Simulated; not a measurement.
# Rb2Zn4, r2SCAN: a self-consistent calculation at fixed positions

Program: an electronic-structure code (development build), plane waves with its own PAW datasets. The cell is a known structure type with other elements put in, at an estimated volume. It was generated, and needn't be a real material.

## Input

Lengths are in Å, energies in eV and positions fractional. Keys for the starting density, mixing and convergence are left out.

```yaml
crystal:
  lattice:
    - [0.0, 4.256751, 4.256751]
    - [4.256751, 0.0, 4.256751]
    - [4.256751, 4.256751, 0.0]
  atoms:
    - { symbol: Rb, position: [0.0, 0.0, 0.0] }
    - { symbol: Rb, position: [0.25, 0.25, 0.25] }
    - { symbol: Zn, position: [0.625, 0.625, 0.625] }
    - { symbol: Zn, position: [0.125, 0.625, 0.625] }
    - { symbol: Zn, position: [0.625, 0.625, 0.125] }
    - { symbol: Zn, position: [0.625, 0.125, 0.625] }
kpoints:
  mp_grid: { grid: [4, 4, 4], shift: [0.0, 0.0, 0.0] }
magnetization:
  spin_polarized: false
scf:
  occupations: { method: fermi_dirac }
  lower_state_search: "off"
hamiltonian:
  pseudopotentials: { kind: paw }
  xc: r2scan
basis:
  ecutwfc: 500
```

## Result

- Free energy: -19857.4223 eV per cell, -3309.5704 eV per atom (its zero depends on the PAW datasets)
- Energy extrapolated to zero smearing: -19857.3841 eV per cell
- Valence electrons: 66
- k-points at the start of the run: 8
- Spin: not polarised

Electrons near each atom are the smooth valence density's integral over a sphere (radii in Å: Rb 1.40, Zn 1.40). The spheres may overlap, only waves up to 11 Å⁻¹ are summed, and the values aren't ionic charges.

| Atom | Electrons |
|---|---|
| Rb 1 | 7.50 |
| Rb 2 | 7.50 |
| Zn 3 | 10.98 |
| Zn 4 | 10.98 |
| Zn 5 | 10.98 |
| Zn 6 | 10.98 |

Long-wave Fourier components of the smooth valence density, as its integral over the cell times exp(-iG·r), in electrons:

| h k l | d, Å | Re | Im |
|---|---|---|---|
| 0 0 1 | 4.915 | -8.24 | 8.24 |
| 0 1 0 | 4.915 | -8.24 | 8.24 |
| 1 0 0 | 4.915 | -8.24 | 8.24 |
| 1 1 1 | 4.915 | -8.24 | -8.24 |
| 0 1 -1 | 3.010 | 8.36 | 0.00 |
| 1 0 -1 | 3.010 | 8.36 | 0.00 |
| 1 1 2 | 3.010 | 8.36 | 0.00 |
| 1 2 1 | 3.010 | 8.36 | 0.00 |
| 1 -1 0 | 3.010 | 8.36 | 0.00 |
| 2 1 1 | 3.010 | 8.36 | 0.00 |
| 0 1 2 | 2.567 | 14.1 | 14.1 |
| 0 2 1 | 2.567 | 14.1 | 14.1 |
| 1 0 2 | 2.567 | 14.1 | 14.1 |
| 1 1 -1 | 2.567 | 14.1 | -14.1 |

This state isn't known to be the ground state.
